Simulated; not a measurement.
# Si4Ir4Er4, r2SCAN: a self-consistent calculation at fixed positions

Program: an electronic-structure code (development build), plane waves with its own PAW datasets. The cell matches entry 1526727 of the Crystallography Open Database, at 0.969 times its volume per atom.

## Input

Lengths are in Å, energies in eV and positions fractional. Keys for the starting density, mixing and convergence are left out.

```yaml
crystal:
  lattice:
    - [6.66528465, 0.0, 0.0]
    - [0.0, 4.11646745, 0.0]
    - [0.0, 0.0, 7.3675603]
  atoms:
    - { symbol: Si, position: [0.255, 0.25, 0.3733] }
    - { symbol: Si, position: [0.245, 0.75, 0.8733] }
    - { symbol: Si, position: [0.755, 0.25, 0.1267] }
    - { symbol: Si, position: [0.745, 0.75, 0.6267] }
    - { symbol: Ir, position: [0.155, 0.25, 0.0709] }
    - { symbol: Ir, position: [0.345, 0.75, 0.5709] }
    - { symbol: Ir, position: [0.655, 0.25, 0.4291] }
    - { symbol: Ir, position: [0.845, 0.75, 0.9291] }
    - { symbol: Er, position: [0.0099, 0.25, 0.6884] }
    - { symbol: Er, position: [0.4901, 0.75, 0.1884] }
    - { symbol: Er, position: [0.5099, 0.25, 0.8116] }
    - { symbol: Er, position: [0.9901, 0.75, 0.3116] }
kpoints:
  mp_grid: { grid: [3, 5, 3], shift: [0.5, 0.5, 0.0] }
magnetization:
  spin_polarized: false
scf:
  occupations: { method: fermi_dirac, width: 0.0141 }
  lower_state_search: standard
hamiltonian:
  pseudopotentials: { kind: paw }
  xc: r2scan
basis:
  ecutwfc: 500
```

## Result

- Free energy: -98747.0901 eV per cell, -8228.9242 eV per atom (its zero depends on the PAW datasets)
- Energy extrapolated to zero smearing: -98747.0568 eV per cell
- Valence electrons: 172
- k-points at the start of the run: 12
- Spin: not polarised

Electrons near each atom are the smooth valence density's integral over a sphere (radii in Å: Si 1.40, Ir 1.40, Er 1.40). The spheres may overlap, only waves up to 11 Å⁻¹ are summed, and the values aren't ionic charges.

| Atom | Electrons |
|---|---|
| Si 1 | 3.80 |
| Si 2 | 3.80 |
| Si 3 | 3.80 |
| Si 4 | 3.80 |
| Ir 5 | 16.17 |
| Ir 6 | 16.17 |
| Ir 7 | 16.17 |
| Ir 8 | 16.17 |
| Er 9 | 20.20 |
| Er 10 | 20.20 |
| Er 11 | 20.20 |
| Er 12 | 20.20 |

Long-wave Fourier components of the smooth valence density, as its integral over the cell times exp(-iG·r), in electrons:

| h k l | d, Å | Re | Im |
|---|---|---|---|
| 1 0 1 | 4.943 | 0.48 | 0.00 |
| 1 0 -1 | 4.943 | 0.48 | 0.00 |
| 0 0 2 | 3.684 | -17.2 | 0.00 |
| 0 1 1 | 3.594 | 34.9 | 0.00 |
| 0 1 -1 | 3.594 | -34.9 | 0.00 |
| 2 0 0 | 3.333 | 39.5 | 0.00 |
| 1 0 2 | 3.224 | -25.0 | 0.00 |
| 1 0 -2 | 3.224 | 25.0 | 0.00 |
| 1 1 1 | 3.163 | -26.5 | 0.00 |
| 1 1 -1 | 3.163 | -26.5 | 0.00 |
| 1 -1 1 | 3.163 | 26.5 | 0.00 |
| 1 -1 -1 | 3.163 | 26.5 | 0.00 |
| 2 0 1 | 3.036 | -9.39 | 0.00 |
| 2 0 -1 | 3.036 | 9.39 | 0.00 |

This state isn't known to be the ground state.
